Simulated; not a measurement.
# SnLiPd2PtAl2, PBE +U: a self-consistent calculation at fixed positions

Program: an electronic-structure code (development build), plane waves with its own PAW datasets. The cell is a stack of two films. It was generated, and needn't be a real material.

## Input

Lengths are in Å, energies in eV and positions fractional. Keys for the starting density, mixing and convergence are left out.

```yaml
crystal:
  lattice:
    - [4.239026, -0.046217, -0.058143]
    - [2.079488, 3.772031, 0.103626]
    - [-0.103278, 0.272171, 7.597867]
  atoms:
    - { symbol: Sn, position: [0.0912, 0.434964, 0.445817] }
    - { symbol: Li, position: [0.434937, 0.768565, 0.181896] }
    - { symbol: Pd, position: [0.057692, 0.408767, 0.061157], spin: 1.0 }
    - { symbol: Pd, position: [0.780039, 0.048856, 0.320481], spin: 1.0 }
    - { symbol: Pt, position: [0.747046, 0.718408, 0.740079] }
    - { symbol: Al, position: [0.075842, 0.05193, 0.838288] }
    - { symbol: Al, position: [0.444499, 0.351069, 0.644958] }
kpoints:
  mp_grid: { grid: [5, 5, 3], shift: [0.5, 0.5, 0.5] }
magnetization:
  spin_polarized: true
scf:
  occupations: { method: fermi_dirac }
hamiltonian:
  pseudopotentials: { kind: paw }
  xc: pbe
  hubbard:
    sites: [{ species: Pd, l: d, u_eff: 3.61 }]
    projectors: all-electron-ortho-atomic
basis:
  ecutwfc: 420
```

## Result

- Free energy: -33770.4451 eV per cell, -4824.3493 eV per atom (its zero depends on the PAW datasets)
- Energy extrapolated to zero smearing: -33770.4054 eV per cell
- Valence electrons: 77
- k-points at the start of the run: 38
- Spin: collinear, with every site's spin moment under 0.01 μB

Electrons near each atom are the smooth valence density's integral over a sphere (radii in Å: Sn 1.40, Li 1.40, Pd 1.40, Pt 1.40, Al 1.40). The spheres may overlap, only waves up to 11 Å⁻¹ are summed, and the values aren't ionic charges.

| Atom | Electrons |
|---|---|
| Sn 1 | 12.73 |
| Li 2 | 2.88 |
| Pd 3 | 17.36 |
| Pd 4 | 17.42 |
| Pt 5 | 17.21 |
| Al 6 | 2.32 |
| Al 7 | 2.99 |

Long-wave Fourier components of the smooth valence density, as its integral over the cell times exp(-iG·r), in electrons:

| h k l | d, Å | Re | Im |
|---|---|---|---|
| 0 0 1 | 7.582 | -3.64 | -7.75 |
| 0 0 2 | 3.791 | -6.23 | 3.84 |
| 0 1 0 | 3.787 | -9.22 | -1.74 |
| 1 0 0 | 3.730 | 21.0 | 14.5 |
| 1 1 0 | 3.667 | -27.0 | 6.08 |
| 0 1 1 | 3.487 | -23.4 | -7.82 |
| 1 0 -1 | 3.426 | 7.30 | 1.79 |
| 1 1 1 | 3.316 | 5.47 | -19.3 |
| 0 1 -1 | 3.297 | 9.76 | 5.34 |
| 1 1 -1 | 3.286 | -14.8 | -0.54 |
| 1 0 1 | 3.273 | -1.16 | -13.5 |
| 0 1 2 | 2.779 | -14.3 | -4.74 |
| 1 0 -2 | 2.739 | 19.7 | -22.2 |
| 1 1 2 | 2.651 | -17.9 | 4.14 |

This state isn't known to be the ground state.
